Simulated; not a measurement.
# H4Ti2Fe2, a composed functional: a self-consistent calculation at fixed positions

Program: an electronic-structure code (development build), plane waves with its own PAW datasets. The cell matches entry 1525207 of the Crystallography Open Database, at 1.014 times its volume per atom.

## Input

Lengths are in Å, energies in eV and positions fractional. Keys for the starting density, mixing and convergence are left out.

```yaml
crystal:
  lattice:
    - [4.729262, 0.0, 0.0]
    - [-0.579094, 4.682542, 0.0]
    - [0.0, 0.0, 2.847803]
  atoms:
    - { symbol: H, position: [0.0, 0.0, 0.0] }
    - { symbol: Ti, position: [0.274, 0.231, 0.5] }
    - { symbol: Ti, position: [0.726, 0.769, 0.5] }
    - { symbol: H, position: [0.5, 0.0, 0.0] }
    - { symbol: H, position: [0.0, 0.5, 0.5] }
    - { symbol: H, position: [0.5, 0.5, 0.0] }
    - { symbol: Fe, position: [0.2, 0.736, 0.0] }
    - { symbol: Fe, position: [0.8, 0.264, 0.0] }
kpoints:
  mp_grid: { grid: [4, 4, 6], shift: [0.5, 0.0, 0.5] }
magnetization:
  spin_polarized: false
scf:
  occupations: { method: gaussian, width: 0.017 }
  lower_state_search: "off"
hamiltonian:
  pseudopotentials: { kind: paw }
  xc: { exchange: r2scan, correlation: pbe }
basis:
  ecutwfc: 500
```

## Result

- Free energy: -14043.9104 eV per cell, -1755.4888 eV per atom (its zero depends on the PAW datasets)
- Energy extrapolated to zero smearing: -14043.9098 eV per cell
- Valence electrons: 60
- k-points at the start of the run: 24
- Spin: not polarised

Electrons near each atom are the smooth valence density's integral over a sphere (radii in Å: H 0.66, Ti 1.40, Fe 1.40). The spheres may overlap, only waves up to 11 Å⁻¹ are summed, and the values aren't ionic charges.

| Atom | Electrons |
|---|---|
| H 1 | 0.78 |
| Ti 2 | 11.04 |
| Ti 3 | 11.04 |
| H 4 | 0.73 |
| H 5 | 0.70 |
| H 6 | 0.70 |
| Fe 7 | 16.11 |
| Fe 8 | 16.11 |

Long-wave Fourier components of the smooth valence density, as its integral over the cell times exp(-iG·r), in electrons:

| h k l | d, Å | Re | Im |
|---|---|---|---|
| 1 0 0 | 4.694 | 5.72 | 0.00 |
| 0 1 0 | 4.683 | -0.15 | 0.00 |
| 1 -1 0 | 3.539 | -8.61 | 0.00 |
| 1 1 0 | 3.128 | 6.66 | 0.00 |
| 0 0 1 | 2.848 | 9.61 | 0.00 |
| 1 0 1 | 2.435 | 6.90 | 0.00 |
| 1 0 -1 | 2.435 | 6.90 | 0.00 |
| 0 1 1 | 2.433 | -2.11 | 0.00 |
| 0 1 -1 | 2.433 | -2.11 | 0.00 |
| 2 0 0 | 2.347 | -24.7 | 0.00 |
| 0 2 0 | 2.341 | -28.1 | 0.00 |
| 1 -1 1 | 2.219 | -27.4 | 0.00 |
| 1 -1 -1 | 2.219 | -27.4 | 0.00 |
| 2 -1 0 | 2.209 | -13.8 | 0.00 |

This state isn't known to be the ground state.
